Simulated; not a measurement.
# Sr2N, PBEsol: a self-consistent calculation at fixed positions

Program: an electronic-structure code (development build), plane waves with its own PAW datasets. The cell matches entry 1535927 of the Crystallography Open Database, at 1.038 times its volume per atom.

## Input

Lengths are in Å, energies in eV and positions fractional. Keys for the starting density, mixing and convergence are left out.

```yaml
crystal:
  lattice:
    - [1.90445286, 1.09953274, 6.61073241]
    - [-1.90445286, 1.09953274, 6.61073241]
    - [0.0, -2.1990756, 6.61073241]
  atoms:
    - { symbol: Sr, position: [0.2639, 0.2639, 0.2639] }
    - { symbol: Sr, position: [0.7361, 0.7361, 0.7361] }
    - { symbol: "N", position: [0.0, 0.0, 0.0] }
kpoints:
  mp_grid: { grid: [6, 6, 6], shift: [0.0, 0.0, 0.0] }
magnetization:
  spin_polarized: false
scf:
  occupations: { method: fermi_dirac }
  lower_state_search: "off"
hamiltonian:
  pseudopotentials: { kind: paw }
  xc: pbesol
basis:
  ecutwfc: 420
```

## Result

- Free energy: -7364.7785 eV per cell, -2454.9262 eV per atom (its zero depends on the PAW datasets)
- Energy extrapolated to zero smearing: -7364.7641 eV per cell
- Valence electrons: 25
- k-points at the start of the run: 32
- Spin: not polarised

Electrons near each atom are the smooth valence density's integral over a sphere (radii in Å: Sr 1.40, N 1.02). The spheres may overlap, only waves up to 11 Å⁻¹ are summed, and the values aren't ionic charges.

| Atom | Electrons |
|---|---|
| Sr 1 | 8.13 |
| Sr 2 | 8.13 |
| N 3 | 4.67 |

Long-wave Fourier components of the smooth valence density, as its integral over the cell times exp(-iG·r), in electrons:

| h k l | d, Å | Re | Im |
|---|---|---|---|
| 1 1 1 | 6.611 | 9.13 | 0.00 |
| 2 2 2 | 3.305 | -5.01 | 0.00 |
| 0 0 1 | 3.254 | 2.96 | 0.00 |
| 0 1 0 | 3.254 | 2.96 | 0.00 |
| 1 0 0 | 3.254 | 2.96 | 0.00 |
| 1 1 0 | 3.130 | -5.97 | 0.00 |
| 0 1 1 | 3.130 | -5.97 | 0.00 |
| 1 0 1 | 3.130 | -5.97 | 0.00 |
| 1 1 2 | 2.746 | 11.1 | 0.00 |
| 1 2 1 | 2.746 | 11.1 | 0.00 |
| 2 1 1 | 2.746 | 11.1 | 0.00 |
| 2 2 1 | 2.536 | -0.25 | 0.00 |
| 1 2 2 | 2.536 | -0.25 | 0.00 |
| 2 1 2 | 2.536 | -0.25 | 0.00 |

This state isn't known to be the ground state.
